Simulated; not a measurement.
# Tm2Zn2Sn2, r2SCAN: a self-consistent calculation at fixed positions

Program: an electronic-structure code (development build), plane waves with its own PAW datasets. The cell is a known structure type with other elements put in, then strained and with its atoms displaced. It was generated, and needn't be a real material.

## Input

Lengths are in Å, energies in eV and positions fractional. Keys for the starting density, mixing and convergence are left out.

```yaml
crystal:
  lattice:
    - [2.327049, 4.100744, 0.258277]
    - [-2.268609, 4.067003, 0.044024]
    - [0.344538, 0.280666, 7.950028]
  atoms:
    - { symbol: Tm, position: [0.996276, 0.000613, 0.244845] }
    - { symbol: Tm, position: [0.007886, 0.994498, 0.740059] }
    - { symbol: Zn, position: [0.335088, 0.356182, 0.05788] }
    - { symbol: Zn, position: [0.663188, 0.688899, 0.558485] }
    - { symbol: Sn, position: [0.344784, 0.312884, 0.473828] }
    - { symbol: Sn, position: [0.675698, 0.665119, 0.977345] }
kpoints:
  mp_grid: { grid: [5, 5, 3], shift: [0.5, 0.5, 0.0] }
magnetization:
  spin_polarized: false
scf:
  occupations: { method: fermi_dirac }
  lower_state_search: standard
hamiltonian:
  pseudopotentials: { kind: paw }
  xc: r2scan
basis:
  ecutwfc: 500
```

## Result

- Free energy: -44575.7782 eV per cell, -7429.2964 eV per atom (its zero depends on the PAW datasets)
- Energy extrapolated to zero smearing: -44575.4703 eV per cell
- Valence electrons: 98
- k-points at the start of the run: 38
- Spin: not polarised

Electrons near each atom are the smooth valence density's integral over a sphere (radii in Å: Tm 1.40, Zn 1.40, Sn 1.40). The spheres may overlap, only waves up to 11 Å⁻¹ are summed, and the values aren't ionic charges.

| Atom | Electrons |
|---|---|
| Tm 1 | 20.81 |
| Tm 2 | 20.81 |
| Zn 3 | 11.24 |
| Zn 4 | 11.25 |
| Sn 5 | 12.36 |
| Sn 6 | 12.33 |

Long-wave Fourier components of the smooth valence density, as its integral over the cell times exp(-iG·r), in electrons:

| h k l | d, Å | Re | Im |
|---|---|---|---|
| 0 0 1 | 7.910 | -0.59 | -0.27 |
| 1 1 0 | 4.076 | 16.0 | 1.31 |
| 1 0 0 | 4.011 | 16.0 | 0.12 |
| 0 1 0 | 3.978 | 17.5 | 1.30 |
| 0 0 2 | 3.955 | -2.45 | -10.3 |
| 1 0 1 | 3.752 | -6.48 | 1.71 |
| 1 1 1 | 3.733 | 10.6 | -1.54 |
| 0 1 -1 | 3.616 | 5.17 | 1.18 |
| 1 1 -1 | 3.522 | -7.18 | 0.17 |
| 0 1 1 | 3.494 | -12.6 | 2.32 |
| 1 0 -1 | 3.425 | 7.32 | 0.87 |
| 1 0 2 | 2.990 | -45.6 | 1.21 |
| 1 1 2 | 2.945 | -45.0 | 0.39 |
| 0 1 -2 | 2.866 | -44.7 | -0.45 |

This state isn't known to be the ground state.
